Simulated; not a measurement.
# AuEu, PBE +U: a self-consistent calculation at fixed positions

Program: an electronic-structure code (development build), plane waves with its own PAW datasets. The cell is a known structure type with other elements put in, then strained and with its atoms displaced. It was generated, and needn't be a real material.

## Input

Lengths are in Å, energies in eV and positions fractional. Keys for the starting density, mixing and convergence are left out.

```yaml
crystal:
  lattice:
    - [3.311717, -0.005639, -0.004351]
    - [-0.005639, 3.318204, -0.012429]
    - [-0.006113, -0.017462, 4.599088]
  atoms:
    - { symbol: Au, position: [0.008892, 0.993787, 0.991007] }
    - { symbol: Eu, position: [0.508083, 0.519865, 0.489611] }
kpoints:
  mp_grid: { grid: [5, 5, 4], shift: [0.5, 0.5, 0.5] }
magnetization:
  spin_polarized: true
scf:
  occupations: { method: gaussian, width: 0.1011 }
hamiltonian:
  pseudopotentials: { kind: paw }
  xc: pbe
  hubbard:
    projectors: all-electron-ortho-atomic
    sites: [{ species: Eu, l: f, u_eff: 5.41 }]
basis:
  ecutwfc: 420
```

## Result

- Free energy: -21916.6732 eV per cell, -10958.3366 eV per atom (its zero depends on the PAW datasets)
- Energy extrapolated to zero smearing: -21916.6699 eV per cell
- Valence electrons: 36
- k-points at the start of the run: 50
- Spin: collinear
- Total spin moment of the cell: about 7.4 μB

Electrons near each atom are the smooth valence density's integral over a sphere (radii in Å: Au 1.40, Eu 1.40). The spheres may overlap, only waves up to 11 Å⁻¹ are summed, and the values aren't ionic charges. The spin moments are the program's own, from other spheres that don't overlap.

| Atom | Electrons | Spin moment, μB |
|---|---|---|
| Au 1 | 17.80 | 0.03 |
| Eu 2 | 14.92 | 7.01 |

Eigenvalues of the Hubbard occupation matrices (spin up; spin down):

- Eu 2 4f: 0.99 0.99 0.99 0.99 0.99 0.99 0.99; 0.00 0.00 0.00 0.00 0.00 0.00 0.00

Long-wave Fourier components of the smooth valence density, as the integral over the cell of the density times exp(-iG·r), in electrons:

| h k l | d, Å | Re | Im |
|---|---|---|---|
| 0 0 1 | 4.599 | 2.45 | 0.02 |
| 0 1 0 | 3.318 | 2.23 | 1.82 |
| 1 0 0 | 3.312 | 2.15 | -0.17 |
| 0 1 -1 | 2.701 | 19.2 | -1.86 |
| 1 0 -1 | 2.691 | 19.2 | -2.20 |
| 1 0 1 | 2.684 | 19.3 | 0.13 |
| 0 1 1 | 2.681 | 19.2 | 0.48 |
| 1 -1 0 | 2.348 | 16.5 | -0.29 |
| 1 1 0 | 2.340 | 16.4 | -1.47 |
| 0 0 2 | 2.300 | 16.0 | 1.95 |
| 1 -1 1 | 2.094 | 1.05 | -1.20 |
| 1 1 -1 | 2.092 | 1.16 | 1.01 |
| 1 -1 -1 | 2.088 | 0.90 | -1.19 |
| 1 1 1 | 2.079 | 1.01 | 1.01 |

This state isn't known to be the ground state.
